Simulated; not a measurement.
# La4Br8, PBE: a self-consistent calculation at fixed positions

Program: an electronic-structure code (development build), plane waves with its own PAW datasets. The cell is a known structure type with other elements put in, then strained and with its atoms displaced. It was generated, and needn't be a real material.

## Input

Lengths are in Å, energies in eV and positions fractional. Keys for the starting density, mixing and convergence are left out.

```yaml
crystal:
  lattice:
    - [9.205459, 0.053177, 0.049406]
    - [0.066009, 10.926462, -0.041455]
    - [0.023092, -0.015609, 4.146706]
  atoms:
    - { symbol: La, position: [0.099852, 0.78931, 0.208405] }
    - { symbol: La, position: [0.885917, 0.199865, 0.745999] }
    - { symbol: La, position: [0.613526, 0.692545, 0.771899] }
    - { symbol: La, position: [0.400569, 0.32208, 0.273836] }
    - { symbol: Br, position: [0.098823, 0.0996, 0.232302] }
    - { symbol: Br, position: [0.873753, 0.89132, 0.709101] }
    - { symbol: Br, position: [0.628148, 0.400334, 0.747732] }
    - { symbol: Br, position: [0.384684, 0.612487, 0.246809] }
    - { symbol: Br, position: [0.840181, 0.626988, 0.245536] }
    - { symbol: Br, position: [0.15887, 0.390708, 0.747207] }
    - { symbol: Br, position: [0.341768, 0.881041, 0.751065] }
    - { symbol: Br, position: [0.651716, 0.112648, 0.289592] }
kpoints:
  mp_grid: { grid: [2, 2, 4], shift: [0.0, 0.5, 0.0] }
magnetization:
  spin_polarized: false
scf:
  occupations: { method: fermi_dirac }
  lower_state_search: "off"
hamiltonian:
  pseudopotentials: { kind: paw }
  xc: pbe
basis:
  ecutwfc: 420
```

## Result

- Free energy: -47285.6181 eV per cell, -3940.4682 eV per atom (its zero depends on the PAW datasets)
- Energy extrapolated to zero smearing: -47285.3873 eV per cell
- Valence electrons: 100
- k-points at the start of the run: 8
- Spin: not polarised

Electrons near each atom are the smooth valence density's integral over a sphere (radii in Å: La 1.40, Br 1.40). The spheres may overlap, only waves up to 11 Å⁻¹ are summed, and the values aren't ionic charges.

| Atom | Electrons |
|---|---|
| La 1 | 8.15 |
| La 2 | 8.15 |
| La 3 | 8.18 |
| La 4 | 8.17 |
| Br 5 | 6.11 |
| Br 6 | 6.11 |
| Br 7 | 6.14 |
| Br 8 | 6.13 |
| Br 9 | 6.15 |
| Br 10 | 6.09 |
| Br 11 | 6.08 |
| Br 12 | 6.08 |

Long-wave Fourier components of the smooth valence density, as its integral over the cell times exp(-iG·r), in electrons:

| h k l | d, Å | Re | Im |
|---|---|---|---|
| 0 1 0 | 10.926 | -2.07 | 2.00 |
| 1 0 0 | 9.204 | 0.14 | 2.41 |
| 1 1 0 | 7.081 | 14.0 | 1.53 |
| 1 -1 0 | 6.998 | 12.7 | 0.77 |
| 0 2 0 | 5.463 | -15.9 | 0.01 |
| 1 2 0 | 4.723 | 12.8 | -2.53 |
| 1 -2 0 | 4.673 | -16.0 | 0.06 |
| 2 0 0 | 4.602 | 0.41 | 0.07 |
| 2 1 0 | 4.260 | 1.33 | -0.31 |
| 2 -1 0 | 4.223 | 0.14 | 1.25 |
| 0 0 1 | 4.146 | -0.32 | 0.28 |
| 0 1 -1 | 3.886 | -1.51 | 2.88 |
| 0 1 1 | 3.867 | -0.14 | 3.11 |
| 1 0 1 | 3.796 | -9.17 | -1.83 |

This state isn't known to be the ground state.
